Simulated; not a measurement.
# TlHgN3O6, r2SCAN with spin-orbit coupling: a self-consistent calculation at fixed positions

Program: an electronic-structure code (development build), plane waves with its own PAW datasets. The cell is strained, with displaced atoms. It was generated, and needn't be a real material.

## Input

Lengths are in Å, energies in eV and positions fractional. Keys for the starting density, mixing and convergence are left out.

```yaml
crystal:
  lattice:
    - [5.48118, -0.005386, 0.001075]
    - [-0.005386, 5.480571, 0.004891]
    - [0.001075, 0.004891, 5.483343]
  atoms:
    - { symbol: Tl, position: [0.004778, 0.999045, 0.002375] }
    - { symbol: Hg, position: [0.497323, 0.507541, 0.49462] }
    - { symbol: "N", position: [0.996238, 0.489414, 0.495658] }
    - { symbol: "N", position: [0.497393, 0.009718, 0.499669] }
    - { symbol: "N", position: [0.491652, 0.510163, 0.998941] }
    - { symbol: O, position: [0.003637, 0.240744, 0.505493] }
    - { symbol: O, position: [0.007823, 0.755862, 0.498093] }
    - { symbol: O, position: [0.493329, 0.992934, 0.233095] }
    - { symbol: O, position: [0.487346, 0.014105, 0.772554] }
    - { symbol: O, position: [0.230712, 0.500994, 0.985033] }
    - { symbol: O, position: [0.752295, 0.499402, 0.973544] }
kpoints:
  mp_grid: { grid: [4, 4, 4], shift: [0.0, 0.0, 0.0] }
magnetization:
  noncollinear: true
  spin_orbit: true
scf:
  occupations: { method: cold, width: 0.1192 }
hamiltonian:
  pseudopotentials: { kind: paw_fr }
  xc: r2scan
basis:
  ecutwfc: 500
```

## Result

- Free energy: -29765.9284 eV per cell, -2705.9935 eV per atom (its zero depends on the PAW datasets)
- Energy extrapolated to zero smearing: -29765.9229 eV per cell
- Valence electrons: 84
- k-points at the start of the run: 36
- Spin: spinor wavefunctions, with every site's spin moment under 0.01 μB

Electrons near each atom are the smooth valence density's integral over a sphere (radii in Å: Tl 1.40, Hg 1.40, N 1.02, O 0.95). The spheres may overlap, only waves up to 11 Å⁻¹ are summed, and the values aren't ionic charges.

| Atom | Electrons |
|---|---|
| Tl 1 | 11.08 |
| Hg 2 | 18.44 |
| N 3 | 5.02 |
| N 4 | 4.76 |
| N 5 | 4.91 |
| O 6 | 5.60 |
| O 7 | 5.47 |
| O 8 | 5.47 |
| O 9 | 5.44 |
| O 10 | 5.52 |
| O 11 | 5.50 |

Long-wave Fourier components of the smooth valence density, as its integral over the cell times exp(-iG·r), in electrons:

| h k l | d, Å | Re | Im |
|---|---|---|---|
| 0 0 1 | 5.483 | -9.68 | 0.65 |
| 1 0 0 | 5.481 | -10.3 | -1.76 |
| 0 1 0 | 5.481 | -10.4 | 0.41 |
| 0 1 1 | 3.880 | 11.7 | -0.74 |
| 1 -1 0 | 3.879 | 9.56 | 0.05 |
| 1 0 1 | 3.877 | 9.27 | 0.51 |
| 1 0 -1 | 3.876 | 9.62 | -0.53 |
| 0 1 -1 | 3.873 | 9.83 | 0.82 |
| 1 1 0 | 3.872 | 9.93 | -1.30 |
| 1 -1 -1 | 3.168 | 0.91 | -0.12 |
| 1 -1 1 | 3.166 | 2.70 | -1.06 |
| 1 1 1 | 3.165 | 1.73 | -0.30 |
| 1 1 -1 | 3.160 | 1.57 | 0.81 |
| 0 0 2 | 2.742 | 34.0 | 2.88 |

A later search on this cell and these settings reached a lower state, so the state above isn't the ground state.
